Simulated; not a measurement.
# DyAuBi2H4, PBE: a self-consistent calculation at fixed positions

Program: an electronic-structure code (development build), plane waves with its own PAW datasets. The cell is a known structure type with other elements put in, at an estimated volume. It was generated, and needn't be a real material.

## Input

Lengths are in Å, energies in eV and positions fractional. Keys for the starting density, mixing and convergence are left out.

```yaml
crystal:
  lattice:
    - [3.700307, 0.0, 0.0]
    - [0.0, 3.700307, 0.0]
    - [0.0, 0.0, 8.737724]
  atoms:
    - { symbol: Dy, position: [0.0, 0.0, 0.0] }
    - { symbol: Au, position: [0.0, 0.0, 0.5] }
    - { symbol: Bi, position: [0.5, 0.5, 0.7277] }
    - { symbol: Bi, position: [0.5, 0.5, 0.2723] }
    - { symbol: H, position: [0.5, 0.0, 0.85] }
    - { symbol: H, position: [0.0, 0.5, 0.85] }
    - { symbol: H, position: [0.5, 0.0, 0.15] }
    - { symbol: H, position: [0.0, 0.5, 0.15] }
kpoints:
  mp_grid: { grid: [5, 5, 2], shift: [0.0, 0.0, 0.0] }
magnetization:
  spin_polarized: false
scf:
  occupations: { method: fermi_dirac }
  lower_state_search: "off"
hamiltonian:
  pseudopotentials: { kind: paw }
  xc: pbe
basis:
  ecutwfc: 420
```

## Result

- Free energy: -48607.2204 eV per cell, -6075.9026 eV per atom (its zero depends on the PAW datasets)
- Energy extrapolated to zero smearing: -48606.8652 eV per cell
- Valence electrons: 73
- k-points at the start of the run: 12
- Spin: not polarised

Electrons near each atom are the smooth valence density's integral over a sphere (radii in Å: Dy 1.40, Au 1.40, Bi 1.40, H 0.66). The spheres may overlap, only waves up to 11 Å⁻¹ are summed, and the values aren't ionic charges.

| Atom | Electrons |
|---|---|
| Dy 1 | 18.02 |
| Au 2 | 17.71 |
| Bi 3 | 12.78 |
| Bi 4 | 12.78 |
| H 5 | 0.68 |
| H 6 | 0.68 |
| H 7 | 0.68 |
| H 8 | 0.68 |

Long-wave Fourier components of the smooth valence density, as its integral over the cell times exp(-iG·r), in electrons:

| h k l | d, Å | Re | Im |
|---|---|---|---|
| 0 0 1 | 8.738 | -0.81 | 0.00 |
| 0 0 2 | 4.369 | 9.18 | 0.00 |
| 0 1 0 | 3.700 | 9.08 | 0.00 |
| 1 0 0 | 3.700 | 9.08 | 0.00 |
| 0 1 1 | 3.407 | 3.26 | 0.00 |
| 0 1 -1 | 3.407 | 3.26 | 0.00 |
| 1 0 1 | 3.407 | 3.26 | 0.00 |
| 1 0 -1 | 3.407 | 3.26 | 0.00 |
| 0 0 3 | 2.913 | 4.72 | 0.00 |
| 0 1 2 | 2.824 | 37.4 | 0.00 |
| 0 1 -2 | 2.824 | 37.4 | 0.00 |
| 1 0 2 | 2.824 | 37.4 | 0.00 |
| 1 0 -2 | 2.824 | 37.4 | 0.00 |
| 1 1 0 | 2.616 | 32.5 | 0.00 |

This state isn't known to be the ground state.
